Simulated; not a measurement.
# Pt4Tm2, PBE: a self-consistent calculation at fixed positions

Program: an electronic-structure code (development build), plane waves with its own PAW datasets. The cell is a known structure type with other elements put in, then strained and with its atoms displaced. It was generated, and needn't be a real material.

## Input

Lengths are in Å, energies in eV and positions fractional. Keys for the starting density, mixing and convergence are left out.

```yaml
crystal:
  lattice:
    - [-0.032523, 3.844827, 3.804449]
    - [3.798173, -0.014873, 3.786798]
    - [3.808978, 3.837981, -0.025678]
  atoms:
    - { symbol: Pt, position: [0.630559, 0.615322, 0.616697] }
    - { symbol: Pt, position: [0.130383, 0.63983, 0.618955] }
    - { symbol: Pt, position: [0.620761, 0.626202, 0.108848] }
    - { symbol: Pt, position: [0.611218, 0.096727, 0.641636] }
    - { symbol: Tm, position: [0.005403, 0.990738, 0.005729] }
    - { symbol: Tm, position: [0.273492, 0.265562, 0.225988] }
kpoints:
  mp_grid: { grid: [4, 4, 4], shift: [0.5, 0.5, 0.0] }
magnetization:
  spin_polarized: false
scf:
  occupations: { method: cold, width: 0.2357 }
  lower_state_search: "off"
hamiltonian:
  pseudopotentials: { kind: paw }
  xc: pbe
basis:
  ecutwfc: 420
```

## Result

- Free energy: -75919.8990 eV per cell, -12653.3165 eV per atom (its zero depends on the PAW datasets)
- Energy extrapolated to zero smearing: -75919.9735 eV per cell
- Valence electrons: 118
- k-points at the start of the run: 32
- Spin: not polarised

Electrons near each atom are the smooth valence density's integral over a sphere (radii in Å: Pt 1.40, Tm 1.40). The spheres may overlap, only waves up to 11 Å⁻¹ are summed, and the values aren't ionic charges.

| Atom | Electrons |
|---|---|
| Pt 1 | 17.13 |
| Pt 2 | 17.11 |
| Pt 3 | 17.15 |
| Pt 4 | 17.14 |
| Tm 5 | 20.94 |
| Tm 6 | 20.94 |

Long-wave Fourier components of the smooth valence density, as its integral over the cell times exp(-iG·r), in electrons:

| h k l | d, Å | Re | Im |
|---|---|---|---|
| 1 0 0 | 4.439 | -5.04 | -0.45 |
| 0 0 1 | 4.429 | 2.83 | 1.83 |
| 0 1 0 | 4.412 | -0.97 | 4.58 |
| 1 1 1 | 4.389 | 1.97 | -2.36 |
| 1 0 1 | 3.849 | -1.78 | -1.41 |
| 0 1 1 | 3.820 | -1.40 | -0.54 |
| 1 1 0 | 3.808 | -0.62 | 4.21 |
| 1 -1 0 | 2.719 | 29.5 | -2.42 |
| 1 0 -1 | 2.712 | 28.7 | -1.90 |
| 0 1 -1 | 2.710 | 29.3 | -5.12 |
| 2 1 1 | 2.704 | 28.7 | 0.37 |
| 1 1 2 | 2.704 | 29.7 | -3.27 |
| 1 2 1 | 2.682 | 29.4 | -7.36 |
| 2 0 1 | 2.322 | 27.3 | 22.5 |

This state isn't known to be the ground state.
